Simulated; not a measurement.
# Lu, PBE: a self-consistent calculation at fixed positions

Program: an electronic-structure code (development build), plane waves with its own PAW datasets. The cell is a known structure type with other elements put in, then strained and with its atoms displaced. It was generated, and needn't be a real material.

## Input

Lengths are in Å, energies in eV and positions fractional. Keys for the starting density, mixing and convergence are left out.

```yaml
crystal:
  lattice:
    - [0.010248, 2.761941, 2.770755]
    - [2.74403, 0.027009, 2.753994]
    - [2.754773, 2.755923, 0.016265]
  atoms:
    - { symbol: Lu, position: [0.002964, 0.000187, 0.969227] }
kpoints:
  mp_grid: { grid: [6, 6, 6], shift: [0.5, 0.0, 0.5] }
magnetization:
  spin_polarized: false
scf:
  occupations: { method: fermi_dirac }
  lower_state_search: "off"
hamiltonian:
  pseudopotentials: { kind: paw }
  xc: pbe
basis:
  ecutwfc: 420
```

## Result

- Free energy: -14731.9835 eV per cell, -14731.9835 eV per atom (its zero depends on the PAW datasets)
- Energy extrapolated to zero smearing: -14731.9486 eV per cell
- Valence electrons: 25
- k-points at the start of the run: 108
- Spin: not polarised

Electrons near each atom are the smooth valence density's integral over a sphere (radii in Å: Lu 1.40). The spheres may overlap, only waves up to 11 Å⁻¹ are summed, and the values aren't ionic charges.

| Atom | Electrons |
|---|---|
| Lu 1 | 22.61 |

Long-wave Fourier components of the smooth valence density, as its integral over the cell times exp(-iG·r), in electrons:

| h k l | d, Å | Re | Im |
|---|---|---|---|
| 1 1 1 | 3.194 | 17.4 | 3.04 |
| 1 0 0 | 3.178 | 17.6 | -0.33 |
| 0 0 1 | 3.169 | 17.2 | 3.38 |
| 0 1 0 | 3.152 | 17.5 | -0.02 |
| 1 1 0 | 2.754 | 16.2 | -0.32 |
| 1 0 1 | 2.745 | 16.0 | 2.82 |
| 0 1 1 | 2.744 | 15.9 | 3.10 |
| 2 1 1 | 1.956 | 12.2 | 1.91 |
| 1 1 2 | 1.948 | 11.5 | 4.42 |
| 1 0 -1 | 1.944 | 12.0 | -2.58 |
| 1 2 1 | 1.944 | 12.1 | 2.11 |
| 1 -1 0 | 1.933 | 12.2 | -0.21 |
| 0 1 -1 | 1.933 | 12.0 | -2.36 |
| 2 2 1 | 1.666 | 9.99 | 1.55 |

This state isn't known to be the ground state.
